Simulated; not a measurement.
# PrTi2Os2, PBE: a self-consistent calculation at fixed positions

Program: an electronic-structure code (development build), plane waves with its own PAW datasets. The cell is a known structure type with other elements put in, at an estimated volume. It was generated, and needn't be a real material.

## Input

Lengths are in Å, energies in eV and positions fractional. Keys for the starting density, mixing and convergence are left out.

```yaml
crystal:
  lattice:
    - [0.0, 4.083958, 0.0]
    - [4.083958, 0.0, 0.0]
    - [2.041979, 2.041979, -4.850913]
  atoms:
    - { symbol: Pr, position: [0.0, 0.0, 0.0] }
    - { symbol: Ti, position: [0.3697, 0.3697, 0.2606] }
    - { symbol: Ti, position: [0.6303, 0.6303, 0.7394] }
    - { symbol: Os, position: [0.75, 0.25, 0.5] }
    - { symbol: Os, position: [0.25, 0.75, 0.5] }
kpoints:
  mp_grid: { grid: [5, 5, 4], shift: [0.5, 0.5, 0.0] }
magnetization:
  spin_polarized: false
scf:
  occupations: { method: gaussian, width: 0.0342 }
  lower_state_search: "off"
hamiltonian:
  pseudopotentials: { kind: paw }
  xc: pbe
basis:
  ecutwfc: 420
```

## Result

- Free energy: -34700.8147 eV per cell, -6940.1629 eV per atom (its zero depends on the PAW datasets)
- Energy extrapolated to zero smearing: -34700.8116 eV per cell
- Valence electrons: 69
- k-points at the start of the run: 33
- Spin: not polarised

Electrons near each atom are the smooth valence density's integral over a sphere (radii in Å: Pr 1.40, Ti 1.40, Os 1.40). The spheres may overlap, only waves up to 11 Å⁻¹ are summed, and the values aren't ionic charges.

| Atom | Electrons |
|---|---|
| Pr 1 | 10.59 |
| Ti 2 | 12.06 |
| Ti 3 | 12.06 |
| Os 4 | 15.43 |
| Os 5 | 15.43 |

Long-wave Fourier components of the smooth valence density, as its integral over the cell times exp(-iG·r), in electrons:

| h k l | d, Å | Re | Im |
|---|---|---|---|
| 0 0 1 | 4.851 | -17.7 | 0.00 |
| 0 1 0 | 3.764 | -4.37 | 0.00 |
| 0 1 1 | 3.764 | -4.37 | 0.00 |
| 1 0 0 | 3.764 | -4.37 | 0.00 |
| 1 0 1 | 3.764 | -4.37 | 0.00 |
| 1 1 1 | 2.888 | 1.94 | 0.00 |
| 1 -1 0 | 2.888 | 1.93 | 0.00 |
| 0 1 2 | 2.535 | 14.1 | 0.00 |
| 0 1 -1 | 2.535 | 14.1 | 0.00 |
| 1 0 2 | 2.535 | 14.1 | 0.00 |
| 1 0 -1 | 2.535 | 14.1 | 0.00 |
| 1 1 0 | 2.481 | 17.6 | 0.00 |
| 1 1 2 | 2.481 | 17.6 | 0.00 |
| 1 -1 1 | 2.481 | 17.6 | 0.00 |

This state isn't known to be the ground state.
